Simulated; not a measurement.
# CoO3Ca2Au4Pb2P4, PBE: a self-consistent calculation at fixed positions

Program: an electronic-structure code (development build), plane waves with its own PAW datasets. The cell is a stack of two films. It was generated, and needn't be a real material.

## Input

Lengths are in Å, energies in eV and positions fractional. Keys for the starting density, mixing and convergence are left out.

```yaml
crystal:
  lattice:
    - [3.246116, 0.00946, -0.000322]
    - [-0.281742, -11.572845, 0.033249]
    - [-0.000917, -0.026568, 9.243371]
  atoms:
    - { symbol: Co, position: [0.417528, 0.361099, 0.060998] }
    - { symbol: O, position: [0.905304, 0.384215, 0.218702] }
    - { symbol: O, position: [0.55552, 0.190474, 0.110843] }
    - { symbol: Ca, position: [0.052584, 0.161244, 0.266209] }
    - { symbol: Ca, position: [0.911986, 0.603223, 0.216106] }
    - { symbol: O, position: [0.423392, 0.530792, 0.065183] }
    - { symbol: Au, position: [0.350007, 0.001856, 0.894617] }
    - { symbol: Au, position: [0.656596, 0.627571, 0.549556] }
    - { symbol: Au, position: [0.029432, 0.318233, 0.71899] }
    - { symbol: Au, position: [0.821753, 0.923606, 0.436521] }
    - { symbol: Pb, position: [0.401117, 0.10717, 0.602773] }
    - { symbol: Pb, position: [0.62365, 0.526326, 0.838176] }
    - { symbol: P, position: [0.029559, 0.36593, 0.464107] }
    - { symbol: P, position: [0.757517, 0.801813, 0.642043] }
    - { symbol: P, position: [0.594137, 0.4728, 0.398455] }
    - { symbol: P, position: [0.284136, 0.832141, 0.804085] }
kpoints:
  mp_grid: { grid: [6, 2, 2], shift: [0.5, 0.5, 0.0] }
magnetization:
  spin_polarized: false
scf:
  occupations: { method: fermi_dirac }
  lower_state_search: "off"
hamiltonian:
  pseudopotentials: { kind: paw }
  xc: pbe
basis:
  ecutwfc: 420
```

## Result

- Free energy: -89891.5860 eV per cell, -5618.2241 eV per atom (its zero depends on the PAW datasets)
- Energy extrapolated to zero smearing: -89891.4161 eV per cell
- Valence electrons: 179
- k-points at the start of the run: 12
- Spin: not polarised

Electrons near each atom are the smooth valence density's integral over a sphere (radii in Å: Co 1.39, O 0.95, Ca 1.40, Au 1.40, Pb 1.40, P 1.39). The spheres may overlap, only waves up to 11 Å⁻¹ are summed, and the values aren't ionic charges.

| Atom | Electrons |
|---|---|
| Co 1 | 16.38 |
| O 2 | 5.50 |
| O 3 | 5.56 |
| Ca 4 | 8.66 |
| Ca 5 | 8.66 |
| O 6 | 5.65 |
| Au 7 | 17.86 |
| Au 8 | 18.13 |
| Au 9 | 17.79 |
| Au 10 | 17.79 |
| Pb 11 | 11.97 |
| Pb 12 | 12.02 |
| P 13 | 4.96 |
| P 14 | 5.12 |
| P 15 | 5.27 |
| P 16 | 5.00 |

Long-wave Fourier components of the smooth valence density, as its integral over the cell times exp(-iG·r), in electrons:

| h k l | d, Å | Re | Im |
|---|---|---|---|
| 0 1 0 | 11.572 | -13.6 | -20.5 |
| 0 0 1 | 9.243 | -8.54 | 14.0 |
| 0 1 1 | 7.242 | -15.2 | -13.8 |
| 0 1 -1 | 7.202 | -8.20 | -26.8 |
| 0 2 0 | 5.786 | 24.0 | 4.43 |
| 0 2 1 | 4.917 | 7.11 | 14.0 |
| 0 2 -1 | 4.892 | 10.5 | 9.06 |
| 0 0 2 | 4.622 | 7.85 | -9.31 |
| 0 1 2 | 4.301 | -10.9 | 41.0 |
| 0 1 -2 | 4.284 | 26.6 | -9.29 |
| 0 3 0 | 3.857 | 24.1 | 18.3 |
| 0 2 2 | 3.621 | 2.36 | 32.4 |
| 0 2 -2 | 3.601 | 30.2 | -29.9 |
| 0 3 1 | 3.567 | 3.09 | 1.23 |

This state isn't known to be the ground state.
